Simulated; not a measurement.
# Zn2W2O8, PBE: a self-consistent calculation at fixed positions

Program: an electronic-structure code (development build), plane waves with its own PAW datasets. The cell is strained, with displaced atoms. It was generated, and needn't be a real material.

## Input

Lengths are in Å, energies in eV and positions fractional. Keys for the starting density, mixing and convergence are left out.

```yaml
crystal:
  lattice:
    - [4.79354122, -0.00564931, -0.00158011]
    - [-0.00688591, 5.85021963, -0.01033999]
    - [-0.05721289, -0.00883995, 5.04532655]
  atoms:
    - { symbol: Zn, position: [0.50056577, 0.68726902, 0.2514007] }
    - { symbol: Zn, position: [0.49847288, 0.31300022, 0.75169065] }
    - { symbol: W, position: [0.99938601, 0.18140268, 0.24834926] }
    - { symbol: W, position: [2.051e-05, 0.81952417, 0.74786254] }
    - { symbol: O, position: [0.24463121, 0.35578133, 0.38961869] }
    - { symbol: O, position: [0.75593398, 0.35353208, 0.10831194] }
    - { symbol: O, position: [0.75471035, 0.64111099, 0.60683355] }
    - { symbol: O, position: [0.24618246, 0.64437504, 0.89026537] }
    - { symbol: O, position: [0.197958, 0.89212617, 0.4793745] }
    - { symbol: O, position: [0.79960043, 0.89248635, 0.02456088] }
    - { symbol: O, position: [0.79907572, 0.10865393, 0.52343126] }
    - { symbol: O, position: [0.19809622, 0.10789796, 0.97459129] }
kpoints:
  mp_grid: { grid: [4, 3, 4], shift: [0.5, 0.5, 0.0] }
magnetization:
  spin_polarized: false
scf:
  occupations: { method: fermi_dirac }
  lower_state_search: "off"
hamiltonian:
  pseudopotentials: { kind: paw }
  xc: pbe
basis:
  ecutwfc: 420
```

## Result

- Free energy: -31946.9434 eV per cell, -2662.2453 eV per atom (its zero depends on the PAW datasets)
- Energy extrapolated to zero smearing: -31946.9434 eV per cell
- Valence electrons: 100
- k-points at the start of the run: 24
- Spin: not polarised

Electrons near each atom are the smooth valence density's integral over a sphere (radii in Å: Zn 1.40, W 1.40, O 0.95). The spheres may overlap, only waves up to 11 Å⁻¹ are summed, and the values aren't ionic charges.

| Atom | Electrons |
|---|---|
| Zn 1 | 10.92 |
| Zn 2 | 10.92 |
| W 3 | 14.94 |
| W 4 | 14.87 |
| O 5 | 5.86 |
| O 6 | 5.87 |
| O 7 | 5.84 |
| O 8 | 5.84 |
| O 9 | 5.93 |
| O 10 | 5.89 |
| O 11 | 5.89 |
| O 12 | 5.91 |

Long-wave Fourier components of the smooth valence density, as its integral over the cell times exp(-iG·r), in electrons:

| h k l | d, Å | Re | Im |
|---|---|---|---|
| 0 1 0 | 5.850 | 4.99 | -0.17 |
| 0 0 1 | 5.045 | -0.06 | 0.07 |
| 1 0 0 | 4.793 | 7.95 | 0.04 |
| 0 1 -1 | 3.827 | 7.34 | -0.47 |
| 0 1 1 | 3.814 | -7.10 | -0.34 |
| 1 -1 0 | 3.712 | 18.7 | 0.15 |
| 1 1 0 | 3.703 | 18.8 | -0.04 |
| 1 0 -1 | 3.495 | -0.39 | -0.01 |
| 1 0 1 | 3.455 | 0.30 | -0.07 |
| 1 1 -1 | 3.002 | 28.3 | -0.15 |
| 1 -1 -1 | 3.000 | -28.5 | 0.23 |
| 1 -1 1 | 2.980 | 27.8 | 0.29 |
| 1 1 1 | 2.970 | -27.4 | 0.20 |
| 0 2 0 | 2.925 | -21.2 | -0.02 |

This state isn't known to be the ground state.
